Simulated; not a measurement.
# Rb3HgB, a composed functional: a self-consistent calculation at fixed positions

Program: an electronic-structure code (development build), plane waves with its own PAW datasets. The cell is a known structure type with other elements put in, at an estimated volume. It was generated, and needn't be a real material.

## Input

Lengths are in Å, energies in eV and positions fractional. Keys for the starting density, mixing and convergence are left out.

```yaml
crystal:
  lattice:
    - [5.418287, 0.0, 0.0]
    - [0.0, 5.418287, 0.0]
    - [0.0, 0.0, 5.418287]
  atoms:
    - { symbol: Rb, position: [0.0, 0.5, 0.5] }
    - { symbol: Rb, position: [0.5, 0.0, 0.5] }
    - { symbol: Rb, position: [0.5, 0.5, 0.0] }
    - { symbol: Hg, position: [0.0, 0.0, 0.0] }
    - { symbol: B, position: [0.5, 0.5, 0.5] }
kpoints:
  mp_grid: { grid: [4, 4, 4], shift: [0.5, 0.5, 0.5] }
magnetization:
  spin_polarized: false
scf:
  occupations: { method: gaussian, width: 0.0933 }
  lower_state_search: "off"
hamiltonian:
  pseudopotentials: { kind: paw }
  xc: { exchange: { rpbe: 0.88, b88: 0.12 }, correlation: lyp }
basis:
  ecutwfc: 420
```

## Result

- Free energy: -23791.8642 eV per cell, -4758.3728 eV per atom (its zero depends on the PAW datasets)
- Energy extrapolated to zero smearing: -23791.8552 eV per cell
- Valence electrons: 50
- k-points at the start of the run: 4
- Spin: not polarised

Electrons near each atom are the smooth valence density's integral over a sphere (radii in Å: Rb 1.40, Hg 1.40, B 1.15). The spheres may overlap, only waves up to 11 Å⁻¹ are summed, and the values aren't ionic charges.

| Atom | Electrons |
|---|---|
| Rb 1 | 7.55 |
| Rb 2 | 7.55 |
| Rb 3 | 7.55 |
| Hg 4 | 18.55 |
| B 5 | 2.45 |

Long-wave Fourier components of the smooth valence density, as its integral over the cell times exp(-iG·r), in electrons:

| h k l | d, Å | Re | Im |
|---|---|---|---|
| 0 0 1 | 5.418 | 7.75 | 0.00 |
| 0 1 0 | 5.418 | 7.75 | 0.00 |
| 1 0 0 | 5.418 | 7.75 | 0.00 |
| 0 1 1 | 3.831 | 11.5 | 0.00 |
| 0 1 -1 | 3.831 | 11.5 | 0.00 |
| 1 0 1 | 3.831 | 11.5 | 0.00 |
| 1 0 -1 | 3.831 | 11.5 | 0.00 |
| 1 1 0 | 3.831 | 11.5 | 0.00 |
| 1 -1 0 | 3.831 | 11.5 | 0.00 |
| 1 1 1 | 3.128 | 24.6 | 0.00 |
| 1 1 -1 | 3.128 | 24.6 | 0.00 |
| 1 -1 1 | 3.128 | 24.6 | 0.00 |
| 1 -1 -1 | 3.128 | 24.6 | 0.00 |
| 0 0 2 | 2.709 | 23.3 | 0.00 |

This state isn't known to be the ground state.
